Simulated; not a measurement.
# PdS, PBE +U: a self-consistent calculation at fixed positions

Program: an electronic-structure code (development build), plane waves with its own PAW datasets. The cell is a known structure type with other elements put in, at an estimated volume. It was generated, and needn't be a real material.

## Input

Lengths are in Å, energies in eV and positions fractional. Keys for the starting density, mixing and convergence are left out.

```yaml
crystal:
  lattice:
    - [0.0, 2.59801793, 2.59801793]
    - [2.59801793, 0.0, 2.59801793]
    - [2.59801793, 2.59801793, 0.0]
  atoms:
    - { symbol: Pd, position: [0.0, 0.0, 0.0], spin: 2.0 }
    - { symbol: S, position: [0.5, 0.5, 0.5] }
kpoints:
  mp_grid: { grid: [6, 6, 6], shift: [0.0, 0.0, 0.0] }
magnetization:
  spin_polarized: true
scf:
  occupations: { method: fermi_dirac, width: 0.0631 }
hamiltonian:
  pseudopotentials: { kind: paw }
  xc: pbe
  hubbard:
    projectors: all-electron-ortho-atomic
    sites: [{ species: Pd, l: d, u_eff: 2.0 }]
basis:
  ecutwfc: 420
```

## Result

- Free energy: -7874.4241 eV per cell, -3937.2120 eV per atom (its zero depends on the PAW datasets)
- Energy extrapolated to zero smearing: -7874.4150 eV per cell
- Valence electrons: 24
- k-points at the start of the run: 16
- Spin: collinear, with every site's spin moment under 0.01 μB

Electrons near each atom are the smooth valence density's integral over a sphere (radii in Å: Pd 1.40, S 1.32). The spheres may overlap, only waves up to 11 Å⁻¹ are summed, and the values aren't ionic charges.

| Atom | Electrons |
|---|---|
| Pd 1 | 17.18 |
| S 2 | 5.21 |

Eigenvalues of the Hubbard occupation matrices (spin up; spin down):

- Pd 1 4d: 0.80 0.80 0.99 0.99 0.99; 0.80 0.80 0.99 0.99 0.99

Long-wave Fourier components of the smooth valence density, as its integral over the cell times exp(-iG·r), in electrons:

| h k l | d, Å | Re | Im |
|---|---|---|---|
| 0 0 1 | 3.000 | 9.09 | 0.00 |
| 0 1 0 | 3.000 | 9.09 | 0.00 |
| 1 0 0 | 3.000 | 9.09 | 0.00 |
| 1 1 1 | 3.000 | 9.09 | 0.00 |
| 0 1 1 | 2.598 | 12.1 | 0.00 |
| 1 0 1 | 2.598 | 12.1 | 0.00 |
| 1 1 0 | 2.598 | 12.1 | 0.00 |
| 0 1 -1 | 1.837 | 6.97 | 0.00 |
| 1 0 -1 | 1.837 | 6.97 | 0.00 |
| 1 1 2 | 1.837 | 6.97 | 0.00 |
| 1 -1 0 | 1.837 | 6.97 | 0.00 |
| 1 2 1 | 1.837 | 6.97 | 0.00 |
| 2 1 1 | 1.837 | 6.97 | 0.00 |
| 0 1 2 | 1.567 | 4.63 | 0.00 |

This state isn't known to be the ground state.
